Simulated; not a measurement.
# LuO2C, a composed functional: a self-consistent calculation at fixed positions

Program: an electronic-structure code (development build), plane waves with its own PAW datasets. The system is an isolated atom, molecule or cluster in a periodic box.

## Input

Lengths are in Å, energies in eV and positions fractional. Keys for the starting density, mixing and convergence are left out.

```yaml
crystal:
  lattice:
    - [17.490098, 0.0, 0.0]
    - [0.0, 12.222308, 0.0]
    - [0.0, 0.0, 13.689112]
  atoms:
    - { symbol: Lu, position: [0.459005341, 0.493101541, 0.518617935] }
    - { symbol: O, position: [0.335896206, 0.48066677, 0.570837218] }
    - { symbol: C, position: [0.602129305, 0.512698792, 0.456507807] }
    - { symbol: O, position: [0.664103794, 0.51933323, 0.429162782] }
kpoints:
  mp_grid: { grid: [1, 1, 1], shift: [0, 0, 0] }
magnetization:
  spin_polarized: false
scf:
  occupations: { method: fermi_dirac }
hamiltonian:
  pseudopotentials: { kind: paw }
  xc:
    exchange: hjs_pbesol
    correlation: pbesol
    exx: { coeff: 0.216, omega: 0.23 }
basis:
  ecutwfc: 420
```

## Result

- Free energy: -16003.4170 eV per cell, -4000.8542 eV per atom (its zero depends on the PAW datasets)
- Valence electrons: 41
- k-points at the start of the run: 1
- Spin: not polarised

Electrons near each atom are the smooth valence density's integral over a sphere (radii in Å: Lu 1.40, O 0.95, C 1.06). The spheres may overlap, only waves up to 11 Å⁻¹ are summed, and the values aren't ionic charges.

| Atom | Electrons |
|---|---|
| Lu 1 | 22.67 |
| O 2 | 5.37 |
| C 3 | 4.68 |
| O 4 | 5.95 |

Long-wave Fourier components of the smooth valence density, as its integral over the cell times exp(-iG·r), in electrons:

| h k l | d, Å | Re | Im |
|---|---|---|---|
| 1 0 0 | 17.490 | -32.7 | -4.42 |
| 0 0 1 | 13.689 | -38.6 | 2.05 |
| 0 1 0 | 12.222 | -39.8 | -0.81 |
| 1 0 1 | 10.780 | 37.0 | 2.30 |
| 1 0 -1 | 10.780 | 25.3 | 6.30 |
| 1 1 0 | 10.018 | 30.1 | 5.08 |
| 1 -1 0 | 10.018 | 33.5 | 3.49 |
| 0 1 1 | 9.117 | 38.3 | -1.19 |
| 0 1 -1 | 9.117 | 36.6 | 2.78 |
| 2 0 0 | 8.745 | 15.3 | 8.45 |
| 1 1 1 | 8.085 | -34.9 | -3.02 |
| 1 1 -1 | 8.085 | -22.5 | -6.90 |
| 1 -1 1 | 8.085 | -37.0 | -1.45 |
| 1 -1 -1 | 8.085 | -26.6 | -5.37 |

This state isn't known to be the ground state.
